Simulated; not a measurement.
# Ru2F4, PBE with spin-orbit coupling: a self-consistent calculation at fixed positions

Program: an electronic-structure code (development build), plane waves with its own PAW datasets. The cell is a known structure type with other elements put in, then strained and with its atoms displaced. It was generated, and needn't be a real material.

## Input

Lengths are in Å, energies in eV and positions fractional. Keys for the starting density, mixing and convergence are left out.

```yaml
crystal:
  lattice:
    - [3.881781, -0.081171, -0.005931]
    - [-0.098242, 4.909708, 0.042532]
    - [-0.004496, 0.026643, 3.039469]
  atoms:
    - { symbol: Ru, position: [0.002172, 0.025328, 0.054265], spin: 2, spin_axis: [-0.00148, 0.00877, 0.99996] }
    - { symbol: Ru, position: [0.470272, 0.451274, 0.488637], spin: 2, spin_axis: [-0.00148, 0.00877, 0.99996] }
    - { symbol: F, position: [0.266663, 0.371096, 0.91157] }
    - { symbol: F, position: [0.764541, 0.624133, 0.963525] }
    - { symbol: F, position: [0.699799, 0.1285, 0.498478] }
    - { symbol: F, position: [0.259616, 0.869685, 0.468378] }
kpoints:
  mp_grid: { grid: [5, 4, 6], shift: [0.0, 0.5, 0.0] }
magnetization:
  noncollinear: true
  spin_orbit: true
scf:
  occupations: { method: methfessel_paxton, width: 0.1221 }
hamiltonian:
  pseudopotentials: { kind: paw_fr }
  xc: pbe
basis:
  ecutwfc: 420
```

## Result

- Free energy: -14980.7951 eV per cell, -2496.7992 eV per atom (its zero depends on the PAW datasets)
- Energy extrapolated to zero smearing: -14980.7961 eV per cell
- Valence electrons: 60
- k-points at the start of the run: 120
- Spin: spinor wavefunctions, with every site's spin moment under 0.01 μB

Electrons near each atom are the smooth valence density's integral over a sphere (radii in Å: Ru 1.40, F 0.96). The spheres may overlap, only waves up to 11 Å⁻¹ are summed, and the values aren't ionic charges.

| Atom | Electrons |
|---|---|
| Ru 1 | 15.97 |
| Ru 2 | 17.22 |
| F 3 | 7.31 |
| F 4 | 6.78 |
| F 5 | 6.92 |
| F 6 | 6.87 |

Long-wave Fourier components of the smooth valence density, as its integral over the cell times exp(-iG·r), in electrons:

| h k l | d, Å | Re | Im |
|---|---|---|---|
| 0 1 0 | 4.906 | 0.31 | -5.99 |
| 1 0 0 | 3.879 | -2.02 | -2.53 |
| 1 -1 0 | 3.105 | 18.3 | -1.80 |
| 0 0 1 | 3.039 | -1.47 | -1.08 |
| 1 1 0 | 2.984 | 16.5 | 4.23 |
| 0 1 1 | 2.604 | 3.94 | -3.80 |
| 0 1 -1 | 2.564 | 1.64 | 7.13 |
| 0 2 0 | 2.453 | 13.2 | 2.03 |
| 1 0 -1 | 2.395 | 16.2 | 4.20 |
| 1 0 1 | 2.389 | 16.8 | 0.00 |
| 1 -1 -1 | 2.186 | 13.1 | 1.16 |
| 1 -1 1 | 2.158 | 11.3 | 2.02 |
| 1 1 1 | 2.139 | -11.9 | -10.2 |
| 1 1 -1 | 2.120 | -8.07 | 0.61 |

This state isn't known to be the ground state.
